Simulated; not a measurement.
# O6Ag2, r2SCAN: a self-consistent calculation at fixed positions

Program: an electronic-structure code (development build), plane waves with its own PAW datasets. The cell is a known structure type with other elements put in, at an estimated volume. It was generated, and needn't be a real material.

## Input

Lengths are in Å, energies in eV and positions fractional. Keys for the starting density, mixing and convergence are left out.

```yaml
crystal:
  lattice:
    - [-2.761325, 2.948701, 2.957577]
    - [2.761325, -2.948701, 2.957577]
    - [2.761325, 2.948701, -2.957577]
  atoms:
    - { symbol: O, position: [0.0, 0.0, 0.0] }
    - { symbol: O, position: [0.5, 0.5, 0.0] }
    - { symbol: O, position: [0.1327, 0.1578, 0.2905] }
    - { symbol: O, position: [0.8673, 0.8422, 0.7095] }
    - { symbol: O, position: [0.3673, 0.6578, 0.0251] }
    - { symbol: O, position: [0.6327, 0.3422, 0.9749] }
    - { symbol: Ag, position: [0.75, 0.25, 0.5] }
    - { symbol: Ag, position: [0.25, 0.75, 0.5] }
kpoints:
  mp_grid: { grid: [4, 5, 5], shift: [0.5, 0.0, 0.0] }
magnetization:
  spin_polarized: false
scf:
  occupations: { method: fermi_dirac }
  lower_state_search: "off"
hamiltonian:
  pseudopotentials: { kind: paw }
  xc: r2scan
basis:
  ecutwfc: 500
```

## Result

- Free energy: -18590.4343 eV per cell, -2323.8043 eV per atom (its zero depends on the PAW datasets)
- Energy extrapolated to zero smearing: -18590.3108 eV per cell
- Valence electrons: 74
- k-points at the start of the run: 50
- Spin: not polarised

Electrons near each atom are the smooth valence density's integral over a sphere (radii in Å: O 0.95, Ag 1.40). The spheres may overlap, only waves up to 11 Å⁻¹ are summed, and the values aren't ionic charges.

| Atom | Electrons |
|---|---|
| O 1 | 6.90 |
| O 2 | 6.90 |
| O 3 | 6.16 |
| O 4 | 6.16 |
| O 5 | 6.16 |
| O 6 | 6.16 |
| Ag 7 | 17.90 |
| Ag 8 | 17.90 |

Long-wave Fourier components of the smooth valence density, as its integral over the cell times exp(-iG·r), in electrons:

| h k l | d, Å | Re | Im |
|---|---|---|---|
| 0 0 1 | 4.031 | -13.1 | 0.00 |
| 1 -1 0 | 4.031 | -13.1 | 0.00 |
| 1 1 -1 | 2.958 | 0.20 | 0.00 |
| 1 -1 1 | 2.949 | 31.5 | 0.00 |
| 1 -1 -1 | 2.761 | 25.0 | 0.00 |
| 0 2 -1 | 2.385 | 33.0 | 0.00 |
| 1 1 0 | 2.385 | 33.0 | 0.00 |
| 1 1 -2 | 2.385 | 33.0 | 0.00 |
| 2 0 -1 | 2.385 | 33.0 | 0.00 |
| 0 1 -2 | 2.381 | -12.0 | 0.00 |
| 1 0 1 | 2.381 | -12.0 | 0.00 |
| 1 -2 1 | 2.381 | 12.0 | 0.00 |
| 2 -1 0 | 2.381 | 12.0 | 0.00 |
| 1 -2 0 | 2.303 | 9.55 | 0.00 |

This state isn't known to be the ground state.
